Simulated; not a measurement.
# CuGa2Se4, ωPBEh: a self-consistent calculation at fixed positions

Program: an electronic-structure code (development build), plane waves with its own PAW datasets. The cell is a crystal's, with a point defect. It was generated, and needn't be a real material.

## Input

Lengths are in Å, energies in eV and positions fractional. Keys for the starting density, mixing and convergence are left out.

```yaml
crystal:
  lattice:
    - [0.100546, 5.611571, 0.055282]
    - [5.794294, 0.100546, 0.022205]
    - [2.925634, 2.80182, -5.607087]
  atoms:
    - { symbol: Cu, position: [0.710978, 0.261963, 0.518844] }
    - { symbol: Ga, position: [0.496898, 0.540105, 0.998082] }
    - { symbol: Ga, position: [0.20304, 0.770438, 0.500499] }
    - { symbol: Se, position: [0.362458, 0.346824, 0.787015] }
    - { symbol: Se, position: [0.649031, 0.082667, 0.265142] }
    - { symbol: Se, position: [0.884052, 0.896265, 0.699434] }
    - { symbol: Se, position: [0.15418, 0.608238, 0.292116] }
kpoints:
  mp_grid: { grid: [3, 2, 2], shift: [0, 0, 0] }
magnetization:
  spin_polarized: false
scf:
  occupations: { method: fermi_dirac }
hamiltonian:
  pseudopotentials: { kind: paw }
  xc: wpbeh
basis:
  ecutwfc: 420
```

## Result

The hybrid ran on the mesh above. Its free energy and density were then corrected to a 4×4×3 mesh, by adding the change that a PBE run showed between the two meshes.

- Free energy: -36073.5369 eV per cell, -5153.3624 eV per atom (its zero depends on the PAW datasets)
- Valence electrons: 109
- k-points at the start of the run: 8
- Spin: not polarised

Electrons near each atom are the smooth valence density's integral over a sphere (radii in Å: Cu 1.40, Ga 1.40, Se 1.40). The spheres may overlap, only waves up to 11 Å⁻¹ are summed, and the values aren't ionic charges.

| Atom | Electrons |
|---|---|
| Cu 1 | 18.54 |
| Ga 2 | 11.90 |
| Ga 3 | 12.52 |
| Se 4 | 14.96 |
| Se 5 | 14.86 |
| Se 6 | 15.26 |
| Se 7 | 15.26 |

Long-wave Fourier components of the smooth valence density, as its integral over the cell times exp(-iG·r), in electrons:

| h k l | d, Å | Re | Im |
|---|---|---|---|
| 0 0 1 | 5.645 | -23.5 | 1.67 |
| 0 1 0 | 5.168 | -6.23 | -4.48 |
| 0 1 1 | 5.138 | -7.76 | 2.72 |
| 1 0 0 | 5.062 | -11.0 | 4.20 |
| 1 0 1 | 4.984 | -16.8 | -8.40 |
| 1 1 1 | 4.101 | -16.9 | -10.7 |
| 1 -1 0 | 3.960 | -13.2 | 1.83 |
| 1 1 0 | 3.349 | 32.6 | 47.8 |
| 1 1 2 | 3.288 | 28.7 | -44.0 |
| 1 -1 -1 | 3.255 | 26.2 | -32.1 |
| 1 -1 1 | 3.229 | 43.2 | 50.3 |
| 0 1 -1 | 3.166 | -17.4 | 1.57 |
| 1 0 -1 | 3.153 | -13.0 | -9.28 |
| 0 1 2 | 3.145 | -9.97 | -11.7 |

This state isn't known to be the ground state.
